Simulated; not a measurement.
# SLa, r2SCAN: a self-consistent calculation at fixed positions

Program: an electronic-structure code (development build), plane waves with its own PAW datasets. The cell is a known structure type with other elements put in, at an estimated volume. It was generated, and needn't be a real material.

## Input

Lengths are in Å, energies in eV and positions fractional. Keys for the starting density, mixing and convergence are left out.

```yaml
crystal:
  lattice:
    - [0.0, 2.978235, 2.978235]
    - [2.978235, 0.0, 2.978235]
    - [2.978235, 2.978235, 0.0]
  atoms:
    - { symbol: S, position: [0.5, 0.5, 0.5] }
    - { symbol: La, position: [0.0, 0.0, 0.0] }
kpoints:
  mp_grid: { grid: [5, 5, 5], shift: [0.0, 0.0, 0.0] }
magnetization:
  spin_polarized: false
scf:
  occupations: { method: cold, width: 0.0101 }
  lower_state_search: "off"
hamiltonian:
  pseudopotentials: { kind: paw }
  xc: r2scan
basis:
  ecutwfc: 500
```

## Result

- Free energy: -7175.3536 eV per cell, -3587.6768 eV per atom (its zero depends on the PAW datasets)
- Energy extrapolated to zero smearing: -7175.3534 eV per cell
- Valence electrons: 17
- k-points at the start of the run: 10
- Spin: not polarised

Electrons near each atom are the smooth valence density's integral over a sphere (radii in Å: S 1.32, La 1.40). The spheres may overlap, only waves up to 11 Å⁻¹ are summed, and the values aren't ionic charges.

| Atom | Electrons |
|---|---|
| S 1 | 5.43 |
| La 2 | 8.19 |

Long-wave Fourier components of the smooth valence density, as its integral over the cell times exp(-iG·r), in electrons:

| h k l | d, Å | Re | Im |
|---|---|---|---|
| 0 0 1 | 3.439 | 1.62 | 0.00 |
| 0 1 0 | 3.439 | 1.62 | 0.00 |
| 1 0 0 | 3.439 | 1.62 | 0.00 |
| 1 1 1 | 3.439 | 1.62 | 0.00 |
| 0 1 1 | 2.978 | 6.56 | 0.00 |
| 1 0 1 | 2.978 | 6.56 | 0.00 |
| 1 1 0 | 2.978 | 6.56 | 0.00 |
| 0 1 -1 | 2.106 | 2.69 | 0.00 |
| 1 0 -1 | 2.106 | 2.69 | 0.00 |
| 1 1 2 | 2.106 | 2.69 | 0.00 |
| 1 2 1 | 2.106 | 2.69 | 0.00 |
| 1 -1 0 | 2.106 | 2.69 | 0.00 |
| 2 1 1 | 2.106 | 2.69 | 0.00 |
| 0 1 2 | 1.796 | 0.50 | 0.00 |

This state isn't known to be the ground state.
